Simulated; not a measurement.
# BaMg2Li2Si2, HSE06: a self-consistent calculation at fixed positions

Program: an electronic-structure code (development build), plane waves with its own PAW datasets. The cell is strained, with displaced atoms. It was generated, and needn't be a real material.

## Input

Lengths are in Å, energies in eV and positions fractional. Keys for the starting density, mixing and convergence are left out.

```yaml
crystal:
  lattice:
    - [2.467739, 3.885016, 0.115547]
    - [-2.150202, 3.701686, 0.042156]
    - [-2.116832, 1.345494, 8.483043]
  atoms:
    - { symbol: Ba, position: [0.998848, 0.848514, 0.004199] }
    - { symbol: Mg, position: [0.829699, 0.321348, 0.58307] }
    - { symbol: Mg, position: [0.074902, 0.72486, 0.407123] }
    - { symbol: Li, position: [0.461391, 0.085942, 0.252101] }
    - { symbol: Li, position: [0.639712, 0.816633, 0.699514] }
    - { symbol: Si, position: [0.81095, 0.482809, 0.243444] }
    - { symbol: Si, position: [0.26639, 0.511719, 0.727856] }
kpoints:
  mp_grid: { grid: [3, 3, 1], shift: [0, 0, 0] }
magnetization:
  spin_polarized: false
scf:
  occupations: { method: fermi_dirac, width: 0.0221 }
hamiltonian:
  pseudopotentials: { kind: paw }
  xc: hse06
basis:
  ecutwfc: 420
```

## Result

The hybrid ran on the mesh above. Its free energy and density were then corrected to a 5×5×2 mesh, by adding the change that a PBE run showed between the two meshes.

- Free energy: -11484.8719 eV per cell, -1640.6960 eV per atom (its zero depends on the PAW datasets)
- Valence electrons: 44
- k-points at the start of the run: 5
- Spin: not polarised

Electrons near each atom are the smooth valence density's integral over a sphere (radii in Å: Ba 1.40, Mg 1.40, Li 1.40, Si 1.40). The spheres may overlap, only waves up to 11 Å⁻¹ are summed, and the values aren't ionic charges.

| Atom | Electrons |
|---|---|
| Ba 1 | 7.48 |
| Mg 2 | 9.01 |
| Mg 3 | 9.03 |
| Li 4 | 2.90 |
| Li 5 | 2.91 |
| Si 6 | 3.39 |
| Si 7 | 3.23 |

Long-wave Fourier components of the smooth valence density, as its integral over the cell times exp(-iG·r), in electrons:

| h k l | d, Å | Re | Im |
|---|---|---|---|
| 0 0 1 | 8.485 | -8.74 | -0.88 |
| 0 0 2 | 4.243 | 4.19 | -1.96 |
| 1 0 0 | 4.061 | 13.4 | 4.43 |
| 1 0 -1 | 3.834 | 0.00 | -0.85 |
| 0 1 1 | 3.755 | 11.3 | 1.01 |
| 1 1 0 | 3.720 | 5.45 | 5.04 |
| 1 1 1 | 3.665 | 2.31 | 4.80 |
| 0 1 0 | 3.646 | -2.79 | 5.26 |
| 1 0 1 | 3.513 | -7.73 | -5.15 |
| 0 1 2 | 3.256 | -10.4 | 3.94 |
| 1 1 -1 | 3.197 | -8.11 | 0.74 |
| 1 0 -2 | 3.113 | 1.22 | -2.20 |
| 1 1 2 | 3.095 | -2.80 | 1.89 |
| 0 1 -1 | 3.052 | 1.17 | 3.89 |

This state isn't known to be the ground state.
